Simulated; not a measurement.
# Sr2O2Br2LiMg2Ga, PBE: a self-consistent calculation at fixed positions

Program: an electronic-structure code (development build), plane waves with its own PAW datasets. The cell is a stack of two films. It was generated, and needn't be a real material.

## Input

Lengths are in Å, energies in eV and positions fractional. Keys for the starting density, mixing and convergence are left out.

```yaml
crystal:
  lattice:
    - [4.447052, -0.113307, 0.121866]
    - [-0.175351, 6.928744, 0.07009]
    - [0.198269, 0.073685, 7.167695]
  atoms:
    - { symbol: Sr, position: [0.144947, 0.673092, 0.453784] }
    - { symbol: Sr, position: [0.661696, 0.306048, 0.143066] }
    - { symbol: O, position: [0.651734, 0.520866, 0.441719] }
    - { symbol: O, position: [0.146538, 0.516528, 0.131838] }
    - { symbol: Br, position: [0.120207, 0.14601, 0.442537] }
    - { symbol: Br, position: [0.633417, 0.861056, 0.153125] }
    - { symbol: Li, position: [0.381811, 0.771985, 0.791426] }
    - { symbol: Mg, position: [0.886991, 0.538472, 0.809946] }
    - { symbol: Mg, position: [0.898257, 0.027784, 0.795354] }
    - { symbol: Ga, position: [0.396008, 0.288349, 0.796404] }
kpoints:
  mp_grid: { grid: [4, 3, 3], shift: [0.5, 0.0, 0.0] }
magnetization:
  spin_polarized: false
scf:
  occupations: { method: methfessel_paxton, width: 0.0305 }
  lower_state_search: "off"
hamiltonian:
  pseudopotentials: { kind: paw }
  xc: pbe
basis:
  ecutwfc: 420
```

## Result

- Free energy: -21628.5189 eV per cell, -2162.8519 eV per atom (its zero depends on the PAW datasets)
- Energy extrapolated to zero smearing: -21628.5189 eV per cell
- Valence electrons: 82
- k-points at the start of the run: 18
- Spin: not polarised

Electrons near each atom are the smooth valence density's integral over a sphere (radii in Å: Sr 1.40, O 0.95, Br 1.40, Li 1.40, Mg 1.40, Ga 1.40). The spheres may overlap, only waves up to 11 Å⁻¹ are summed, and the values aren't ionic charges.

| Atom | Electrons |
|---|---|
| Sr 1 | 8.12 |
| Sr 2 | 8.08 |
| O 3 | 5.49 |
| O 4 | 5.46 |
| Br 5 | 6.09 |
| Br 6 | 6.08 |
| Li 7 | 2.57 |
| Mg 8 | 8.90 |
| Mg 9 | 8.85 |
| Ga 10 | 11.84 |

Long-wave Fourier components of the smooth valence density, as its integral over the cell times exp(-iG·r), in electrons:

| h k l | d, Å | Re | Im |
|---|---|---|---|
| 0 0 1 | 7.158 | 3.56 | 8.76 |
| 0 1 0 | 6.921 | -13.3 | -7.61 |
| 0 1 1 | 5.032 | 7.44 | -3.37 |
| 0 1 -1 | 4.920 | -5.97 | -9.85 |
| 1 0 0 | 4.438 | 3.68 | 2.98 |
| 1 0 1 | 3.870 | -3.06 | 10.1 |
| 1 -1 0 | 3.826 | 2.25 | -6.85 |
| 1 0 -1 | 3.681 | -3.94 | 2.22 |
| 1 1 0 | 3.651 | 0.62 | 9.72 |
| 0 0 2 | 3.579 | -13.7 | 10.7 |
| 0 2 0 | 3.460 | 4.02 | -4.18 |
| 1 -1 1 | 3.426 | 2.18 | 13.9 |
| 1 1 1 | 3.331 | -10.4 | 4.98 |
| 1 -1 -1 | 3.326 | -9.73 | -6.87 |

This state isn't known to be the ground state.
